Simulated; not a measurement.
# SiOs4Pr2, a composed functional: a self-consistent calculation at fixed positions

Program: an electronic-structure code (development build), plane waves with its own PAW datasets. The system is an isolated atom, molecule or cluster in a periodic box.

## Input

Lengths are in Å, energies in eV and positions fractional. Keys for the starting density, mixing and convergence are left out.

```yaml
crystal:
  lattice:
    - [15.52154, 0.0, 0.0]
    - [0.0, 15.52154, 0.0]
    - [0.0, 0.0, 15.52154]
  atoms:
    - { symbol: Si, position: [0.5, 0.5, 0.5] }
    - { symbol: Os, position: [0.636789662, 0.5, 0.577794629] }
    - { symbol: Os, position: [0.363210338, 0.5, 0.577794629] }
    - { symbol: Os, position: [0.5, 0.363210338, 0.577794629] }
    - { symbol: Os, position: [0.5, 0.636789662, 0.577794629] }
    - { symbol: Pr, position: [0.636789662, 0.363210338, 0.41531629] }
    - { symbol: Pr, position: [0.636789662, 0.636789662, 0.41531629] }
kpoints:
  mp_grid: { grid: [1, 1, 1], shift: [0.0, 0.0, 0.0] }
magnetization:
  spin_polarized: false
scf:
  occupations: { method: gaussian, width: 0.1957 }
hamiltonian:
  pseudopotentials: { kind: paw }
  xc: { exchange: r2scan, correlation: pbe }
basis:
  ecutwfc: 500
```

## Result

- Free energy: -60086.0399 eV per cell, -8583.7200 eV per atom (its zero depends on the PAW datasets)
- Energy extrapolated to zero smearing: -60085.5795 eV per cell
- Valence electrons: 94
- k-points at the start of the run: 1 (the crystal's symmetry wasn't imposed)
- Spin: not polarised

Electrons near each atom are the smooth valence density's integral over a sphere (radii in Å: Si 1.40, Os 1.40, Pr 1.40). The spheres may overlap, only waves up to 11 Å⁻¹ are summed, and the values aren't ionic charges.

| Atom | Electrons |
|---|---|
| Si 1 | 3.63 |
| Os 2 | 14.46 |
| Os 3 | 14.40 |
| Os 4 | 14.43 |
| Os 5 | 14.42 |
| Pr 6 | 10.35 |
| Pr 7 | 10.35 |

Long-wave Fourier components of the smooth valence density, as its integral over the cell times exp(-iG·r), in electrons:

| h k l | d, Å | Re | Im |
|---|---|---|---|
| 0 0 1 | 15.521 | -80.6 | 17.3 |
| 0 1 0 | 15.521 | -72.2 | 0.01 |
| 1 0 0 | 15.521 | -72.0 | 18.4 |
| 0 1 1 | 10.975 | 62.0 | -15.9 |
| 0 1 -1 | 10.975 | 62.0 | 15.9 |
| 1 0 1 | 10.975 | 70.8 | -31.5 |
| 1 0 -1 | 10.975 | 53.3 | 0.70 |
| 1 1 0 | 10.975 | 54.1 | -11.9 |
| 1 -1 0 | 10.975 | 54.1 | -11.8 |
| 1 1 1 | 8.961 | -52.3 | 23.3 |
| 1 1 -1 | 8.961 | -41.0 | -3.55 |
| 1 -1 1 | 8.961 | -52.3 | 23.3 |
| 1 -1 -1 | 8.961 | -41.0 | -3.57 |
| 0 0 2 | 7.761 | 47.3 | -29.3 |

This state isn't known to be the ground state.
